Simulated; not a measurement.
# Hg4Se4, PBE: a self-consistent calculation at fixed positions

Program: an electronic-structure code (development build), plane waves with its own PAW datasets. The cell is strained, with displaced atoms. It was generated, and needn't be a real material.

## Input

Lengths are in Å, energies in eV and positions fractional. Keys for the starting density, mixing and convergence are left out.

```yaml
crystal:
  lattice:
    - [-3.077475, -0.004742, 3.074847]
    - [3.073182, -6.148279, 3.080039]
    - [3.086567, 6.15218, 3.074454]
  atoms:
    - { symbol: Hg, position: [0.994734, 0.968381, 0.00266] }
    - { symbol: Hg, position: [0.943599, 0.522193, 0.54688] }
    - { symbol: Hg, position: [0.52381, 0.990367, 0.517577] }
    - { symbol: Hg, position: [0.553401, 0.479464, 0.994721] }
    - { symbol: Se, position: [0.00784, 0.131869, 0.375775] }
    - { symbol: Se, position: [0.977825, 0.620701, 0.936462] }
    - { symbol: Se, position: [0.45288, 0.092658, 0.856891] }
    - { symbol: Se, position: [0.468277, 0.532089, 0.380454] }
kpoints:
  mp_grid: { grid: [4, 3, 3], shift: [0.0, 0.0, 0.0] }
magnetization:
  spin_polarized: false
scf:
  occupations: { method: fermi_dirac }
  lower_state_search: "off"
hamiltonian:
  pseudopotentials: { kind: paw }
  xc: pbe
basis:
  ecutwfc: 420
```

## Result

- Free energy: -77130.0083 eV per cell, -9641.2510 eV per atom (its zero depends on the PAW datasets)
- Energy extrapolated to zero smearing: -77129.9961 eV per cell
- Valence electrons: 144
- k-points at the start of the run: 19
- Spin: not polarised

Electrons near each atom are the smooth valence density's integral over a sphere (radii in Å: Hg 1.40, Se 1.40). The spheres may overlap, only waves up to 11 Å⁻¹ are summed, and the values aren't ionic charges.

| Atom | Electrons |
|---|---|
| Hg 1 | 18.63 |
| Hg 2 | 18.63 |
| Hg 3 | 18.55 |
| Hg 4 | 18.69 |
| Se 5 | 14.92 |
| Se 6 | 15.30 |
| Se 7 | 15.07 |
| Se 8 | 15.03 |

Long-wave Fourier components of the smooth valence density, as its integral over the cell times exp(-iG·r), in electrons:

| h k l | d, Å | Re | Im |
|---|---|---|---|
| 0 0 1 | 7.110 | 2.27 | 4.32 |
| 0 1 0 | 7.104 | -2.87 | -1.06 |
| 0 1 -1 | 6.150 | 4.15 | 3.29 |
| 0 1 1 | 4.354 | -3.19 | 10.6 |
| 1 0 0 | 4.350 | 0.74 | 8.23 |
| 1 0 -1 | 3.714 | 7.84 | 3.03 |
| 1 1 0 | 3.711 | -1.94 | -0.33 |
| 0 1 -2 | 3.711 | -15.8 | 7.72 |
| 1 -1 0 | 3.709 | 4.88 | -18.3 |
| 0 2 -1 | 3.708 | -6.74 | 2.28 |
| 1 0 1 | 3.708 | 4.25 | -3.31 |
| 1 1 -1 | 3.555 | 35.2 | 48.9 |
| 0 0 2 | 3.555 | 60.2 | 33.8 |
| 0 2 0 | 3.552 | 69.5 | -32.8 |

This state isn't known to be the ground state.
